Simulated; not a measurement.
# In2, r2SCAN: a self-consistent calculation at fixed positions

Program: an electronic-structure code (development build), plane waves with its own PAW datasets. The system is an isolated atom, molecule or cluster in a periodic box.

## Input

Lengths are in Å, energies in eV and positions fractional. Keys for the starting density, mixing and convergence are left out.

```yaml
crystal:
  lattice:
    - [11.488723, 0.0, 0.0]
    - [0.0, 8.793205, 0.0]
    - [0.0, 0.0, 10.443413]
  atoms:
    - { symbol: In, position: [0.043537, 0.827546, 0.09954] }
    - { symbol: In, position: [0.90387, 0.813976, 0.281619] }
kpoints:
  mp_grid: { grid: [1, 1, 1], shift: [0.0, 0.0, 0.0] }
magnetization:
  spin_polarized: false
scf:
  occupations: { method: fermi_dirac }
  lower_state_search: "off"
hamiltonian:
  pseudopotentials: { kind: paw }
  xc: r2scan
basis:
  ecutwfc: 500
```

## Result

- Free energy: -11219.3881 eV per cell, -5609.6941 eV per atom (its zero depends on the PAW datasets)
- Energy extrapolated to zero smearing: -11219.2333 eV per cell
- Valence electrons: 26
- k-points at the start of the run: 1
- Spin: not polarised

Electrons near each atom are the smooth valence density's integral over a sphere (radii in Å: In 1.40). The spheres may overlap, only waves up to 11 Å⁻¹ are summed, and the values aren't ionic charges.

| Atom | Electrons |
|---|---|
| In 1 | 11.39 |
| In 2 | 11.39 |

Long-wave Fourier components of the smooth valence density, as its integral over the cell times exp(-iG·r), in electrons:

| h k l | d, Å | Re | Im |
|---|---|---|---|
| 1 0 0 | 11.489 | 22.2 | 3.69 |
| 0 0 1 | 10.443 | 7.55 | -19.3 |
| 0 1 0 | 8.793 | 10.3 | 21.6 |
| 1 0 1 | 7.728 | 11.9 | -19.9 |
| 1 0 -1 | 7.728 | 2.62 | 12.4 |
| 1 1 0 | 6.983 | 5.61 | 19.6 |
| 1 -1 0 | 6.983 | 12.1 | -17.3 |
| 0 1 1 | 6.726 | 19.6 | -1.40 |
| 0 1 -1 | 6.726 | -12.7 | 13.6 |
| 1 1 1 | 5.805 | 21.5 | 2.03 |
| 1 1 -1 | 5.805 | -8.69 | 6.64 |
| 1 -1 1 | 5.805 | -11.9 | -17.8 |
| 1 -1 -1 | 5.805 | 12.1 | 2.93 |
| 2 0 0 | 5.744 | 13.2 | 4.53 |

This state isn't known to be the ground state.
